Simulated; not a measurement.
# Cu2C2O6, PBE: a self-consistent calculation at fixed positions

Program: an electronic-structure code (development build), plane waves with its own PAW datasets. The cell is strained, with displaced atoms. It was generated, and needn't be a real material.

## Input

Lengths are in Å, energies in eV and positions fractional. Keys for the starting density, mixing and convergence are left out.

```yaml
crystal:
  lattice:
    - [4.880259, -0.012458, 0.000437]
    - [-2.450918, 4.159184, -0.004566]
    - [0.007663, -2.774033, 5.217485]
  atoms:
    - { symbol: Cu, position: [0.990565, 0.983576, 0.003509] }
    - { symbol: Cu, position: [0.491828, 0.997159, 0.498703] }
    - { symbol: C, position: [0.251279, 0.508334, 0.754289] }
    - { symbol: C, position: [0.76738, 0.500176, 0.244616] }
    - { symbol: O, position: [0.521501, 0.487477, 0.743931] }
    - { symbol: O, position: [0.252968, 0.761891, 0.743631] }
    - { symbol: O, position: [0.974104, 0.218605, 0.743262] }
    - { symbol: O, position: [0.476228, 0.49894, 0.25564] }
    - { symbol: O, position: [0.733827, 0.215481, 0.244884] }
    - { symbol: O, position: [0.032835, 0.770925, 0.247874] }
kpoints:
  mp_grid: { grid: [5, 5, 4], shift: [0.5, 0.5, 0.0] }
magnetization:
  spin_polarized: false
scf:
  occupations: { method: fermi_dirac }
  lower_state_search: "off"
hamiltonian:
  pseudopotentials: { kind: paw }
  xc: pbe
basis:
  ecutwfc: 420
```

## Result

- Free energy: -17151.0036 eV per cell, -1715.1004 eV per atom (its zero depends on the PAW datasets)
- Energy extrapolated to zero smearing: -17150.8967 eV per cell
- Valence electrons: 82
- k-points at the start of the run: 51
- Spin: not polarised

Electrons near each atom are the smooth valence density's integral over a sphere (radii in Å: Cu 1.40, C 1.06, O 0.95). The spheres may overlap, only waves up to 11 Å⁻¹ are summed, and the values aren't ionic charges.

| Atom | Electrons |
|---|---|
| Cu 1 | 18.16 |
| Cu 2 | 18.26 |
| C 3 | 5.61 |
| C 4 | 5.47 |
| O 5 | 5.79 |
| O 6 | 5.95 |
| O 7 | 5.81 |
| O 8 | 5.71 |
| O 9 | 5.87 |
| O 10 | 5.92 |

Long-wave Fourier components of the smooth valence density, as its integral over the cell times exp(-iG·r), in electrons:

| h k l | d, Å | Re | Im |
|---|---|---|---|
| 0 0 1 | 5.215 | -0.42 | -0.50 |
| 1 -1 0 | 4.071 | -0.68 | -1.25 |
| 1 0 0 | 4.054 | -0.45 | -0.20 |
| 0 1 -1 | 4.016 | -0.14 | 2.14 |
| 1 -1 1 | 3.714 | 18.8 | -0.03 |
| 1 0 -1 | 3.700 | 19.9 | 2.09 |
| 0 1 0 | 3.665 | 19.5 | 1.72 |
| 1 -1 -1 | 2.866 | 38.0 | -0.67 |
| 1 0 1 | 2.860 | 37.9 | 1.80 |
| 0 1 -2 | 2.850 | 37.8 | 2.33 |
| 0 0 2 | 2.607 | -0.28 | -1.45 |
| 1 -1 2 | 2.514 | 0.49 | -1.24 |
| 1 0 -2 | 2.510 | 0.01 | 1.56 |
| 0 1 1 | 2.496 | 0.32 | 0.38 |

This state isn't known to be the ground state.
